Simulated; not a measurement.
# Ba2Br2F2, PBE: a self-consistent calculation at fixed positions

Program: an electronic-structure code (development build), plane waves with its own PAW datasets. The cell is a crystal's, with a point defect. It was generated, and needn't be a real material. It carries a charge of +1 e.

## Input

Lengths are in Å, energies in eV and positions fractional. Keys for the starting density, mixing and convergence are left out.

```yaml
crystal:
  lattice:
    - [4.542192, 0.002532, -0.037901]
    - [0.002532, 4.561469, 0.001516]
    - [-0.062561, 0.002502, 7.570555]
  atoms:
    - { symbol: Ba, position: [0.268325, 0.253977, 0.189408] }
    - { symbol: Ba, position: [0.756917, 0.720703, 0.820289] }
    - { symbol: Br, position: [0.265942, 0.228923, 0.638141] }
    - { symbol: F, position: [0.751151, 0.777775, 0.344568] }
    - { symbol: F, position: [0.754379, 0.285933, 0.019561] }
    - { symbol: Br, position: [0.263392, 0.729906, 0.01905] }
kpoints:
  mp_grid: { grid: [4, 4, 3], shift: [0.0, 0.0, 0.0] }
magnetization:
  spin_polarized: false
scf:
  occupations: { method: fermi_dirac }
  lower_state_search: "off"
hamiltonian:
  pseudopotentials: { kind: paw }
  xc: pbe
total_charge: 1
basis:
  ecutwfc: 420
```

## Result

- Free energy: -19094.6176 eV per cell, -3182.4363 eV per atom (its zero depends on the PAW datasets)
- Energy extrapolated to zero smearing: -19094.4867 eV per cell
- Valence electrons: 47
- k-points at the start of the run: 26
- Spin: not polarised

Electrons near each atom are the smooth valence density's integral over a sphere (radii in Å: Ba 1.40, Br 1.40, F 0.96). The spheres may overlap, only waves up to 11 Å⁻¹ are summed, and the values aren't ionic charges.

| Atom | Electrons |
|---|---|
| Ba 1 | 7.47 |
| Ba 2 | 7.42 |
| Br 3 | 5.90 |
| F 4 | 6.49 |
| F 5 | 6.69 |
| Br 6 | 6.45 |

Long-wave Fourier components of the smooth valence density, as the integral over the cell of the density times exp(-iG·r), in electrons:

| h k l | d, Å | Re | Im |
|---|---|---|---|
| 0 0 1 | 7.570 | 11.5 | -2.80 |
| 0 1 0 | 4.561 | -1.53 | 0.03 |
| 1 0 0 | 4.542 | -1.08 | 3.34 |
| 1 0 -1 | 3.923 | 0.70 | 1.04 |
| 0 1 1 | 3.908 | -4.61 | -3.30 |
| 0 1 -1 | 3.906 | -2.02 | -1.38 |
| 1 0 1 | 3.866 | -0.74 | 1.84 |
| 0 0 2 | 3.785 | 0.35 | -0.32 |
| 1 1 0 | 3.220 | -7.68 | -0.37 |
| 1 -1 0 | 3.217 | 7.55 | -1.46 |
| 1 1 -1 | 2.975 | 8.64 | -3.20 |
| 1 -1 -1 | 2.974 | -11.8 | 0.53 |
| 1 1 1 | 2.951 | 11.7 | -0.32 |
| 1 -1 1 | 2.947 | -8.58 | -2.60 |

This state isn't known to be the ground state.
